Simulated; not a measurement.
# Pr2Ir4, PBE +U: a self-consistent calculation at fixed positions

Program: an electronic-structure code (development build), plane waves with its own PAW datasets. The cell is strained, with displaced atoms. It was generated, and needn't be a real material.

## Input

Lengths are in Å, energies in eV and positions fractional. Keys for the starting density, mixing and convergence are left out.

```yaml
crystal:
  lattice:
    - [0.00797, 3.762878, 3.761224]
    - [3.746295, 0.016456, 3.752738]
    - [3.762141, 3.770237, 0.000611]
  atoms:
    - { symbol: Pr, position: [0.968896, 0.995042, 0.010372], spin: 2.0 }
    - { symbol: Pr, position: [0.239479, 0.253722, 0.250731], spin: 2.0 }
    - { symbol: Ir, position: [0.637051, 0.607363, 0.627138], spin: 1.0 }
    - { symbol: Ir, position: [0.128758, 0.619543, 0.634992], spin: 1.0 }
    - { symbol: Ir, position: [0.642474, 0.611733, 0.134242], spin: 1.0 }
    - { symbol: Ir, position: [0.63826, 0.124137, 0.62442], spin: 1.0 }
kpoints:
  mp_grid: { grid: [4, 4, 4], shift: [0.5, 0.5, 0.5] }
magnetization:
  spin_polarized: true
scf:
  occupations: { method: gaussian, width: 0.0155 }
hamiltonian:
  pseudopotentials: { kind: paw }
  xc: pbe
  hubbard:
    projectors: all-electron-ortho-atomic
    sites:
      - { species: Ir, l: d, u_eff: 3.14 }
      - { species: Pr, l: f, u_eff: 7.19 }
basis:
  ecutwfc: 420
```

## Result

- Free energy: -61602.3161 eV per cell, -10267.0527 eV per atom (its zero depends on the PAW datasets)
- Energy extrapolated to zero smearing: -61602.3160 eV per cell
- Valence electrons: 94
- k-points at the start of the run: 32
- Spin: collinear
- Total spin moment of the cell: about 4.1 μB

Electrons near each atom are the smooth valence density's integral over a sphere (radii in Å: Pr 1.40, Ir 1.40). The spheres may overlap, only waves up to 11 Å⁻¹ are summed, and the values aren't ionic charges. The spin moments are the program's own, from other spheres that don't overlap.

| Atom | Electrons | Spin moment, μB |
|---|---|---|
| Pr 1 | 10.58 | 2.00 |
| Pr 2 | 10.56 | 2.01 |
| Ir 3 | 16.33 | -0.03 |
| Ir 4 | 16.30 | -0.04 |
| Ir 5 | 16.33 | -0.04 |
| Ir 6 | 16.34 | -0.04 |

Long-wave Fourier components of the smooth valence density, as the integral over the cell of the density times exp(-iG·r), in electrons:

| h k l | d, Å | Re | Im |
|---|---|---|---|
| 1 1 1 | 4.346 | -12.7 | -6.57 |
| 0 0 1 | 4.345 | -10.1 | 9.72 |
| 1 0 0 | 4.333 | -7.33 | 13.9 |
| 0 1 0 | 4.320 | -12.3 | 8.23 |
| 1 0 1 | 3.758 | 0.97 | 0.38 |
| 1 1 0 | 3.757 | 0.73 | 1.32 |
| 0 1 1 | 3.750 | 0.41 | 0.02 |
| 1 1 2 | 2.663 | 9.03 | 0.16 |
| 2 1 1 | 2.660 | 8.49 | 0.16 |
| 1 0 -1 | 2.657 | 8.83 | 0.31 |
| 0 1 -1 | 2.654 | 8.95 | 1.03 |
| 1 2 1 | 2.651 | 8.99 | 0.21 |
| 1 -1 0 | 2.646 | 8.61 | -0.85 |
| 2 1 2 | 2.271 | 11.9 | -13.8 |

This state isn't known to be the ground state. An open f shell has many self-consistent states, and a run often ends in a higher one.
